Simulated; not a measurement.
# P2SrNi2, PBE: a self-consistent calculation at fixed positions

Program: an electronic-structure code (development build), plane waves with its own PAW datasets. The cell is a known structure type with other elements put in, at an estimated volume. It was generated, and needn't be a real material.

## Input

Lengths are in Å, energies in eV and positions fractional. Keys for the starting density, mixing and convergence are left out.

```yaml
crystal:
  lattice:
    - [0.0, 3.952936, 0.0]
    - [3.952936, 0.0, 0.0]
    - [1.976468, 1.976468, -5.456972]
  atoms:
    - { symbol: P, position: [0.375, 0.375, 0.25] }
    - { symbol: P, position: [0.625, 0.625, 0.75] }
    - { symbol: Sr, position: [0.0, 0.0, 0.0] }
    - { symbol: Ni, position: [0.75, 0.25, 0.5] }
    - { symbol: Ni, position: [0.25, 0.75, 0.5] }
kpoints:
  mp_grid: { grid: [5, 5, 4], shift: [0.5, 0.5, 0.5] }
magnetization:
  spin_polarized: false
scf:
  occupations: { method: methfessel_paxton, width: 0.0752 }
  lower_state_search: "off"
hamiltonian:
  pseudopotentials: { kind: paw }
  xc: pbe
basis:
  ecutwfc: 420
```

## Result

- Free energy: -16738.5022 eV per cell, -3347.7004 eV per atom (its zero depends on the PAW datasets)
- Energy extrapolated to zero smearing: -16738.5022 eV per cell
- Valence electrons: 56
- k-points at the start of the run: 30
- Spin: not polarised

Electrons near each atom are the smooth valence density's integral over a sphere (radii in Å: P 1.39, Sr 1.40, Ni 1.38). The spheres may overlap, only waves up to 11 Å⁻¹ are summed, and the values aren't ionic charges.

| Atom | Electrons |
|---|---|
| P 1 | 4.59 |
| P 2 | 4.59 |
| Sr 3 | 8.10 |
| Ni 4 | 17.67 |
| Ni 5 | 17.67 |

Long-wave Fourier components of the smooth valence density, as its integral over the cell times exp(-iG·r), in electrons:

| h k l | d, Å | Re | Im |
|---|---|---|---|
| 0 0 1 | 5.457 | -25.2 | 0.00 |
| 0 1 0 | 3.717 | 2.17 | 0.00 |
| 0 1 1 | 3.717 | 2.17 | 0.00 |
| 1 0 0 | 3.717 | 2.17 | 0.00 |
| 1 0 1 | 3.717 | 2.17 | 0.00 |
| 1 1 1 | 2.795 | -19.1 | 0.00 |
| 1 -1 0 | 2.795 | -19.1 | 0.00 |
| 0 0 2 | 2.728 | 27.1 | 0.00 |
| 0 1 2 | 2.677 | 5.83 | 0.00 |
| 0 1 -1 | 2.677 | 5.83 | 0.00 |
| 1 0 2 | 2.677 | 5.83 | 0.00 |
| 1 0 -1 | 2.677 | 5.83 | 0.00 |
| 1 1 0 | 2.488 | 28.1 | 0.00 |
| 1 1 2 | 2.488 | 28.1 | 0.00 |

This state isn't known to be the ground state.
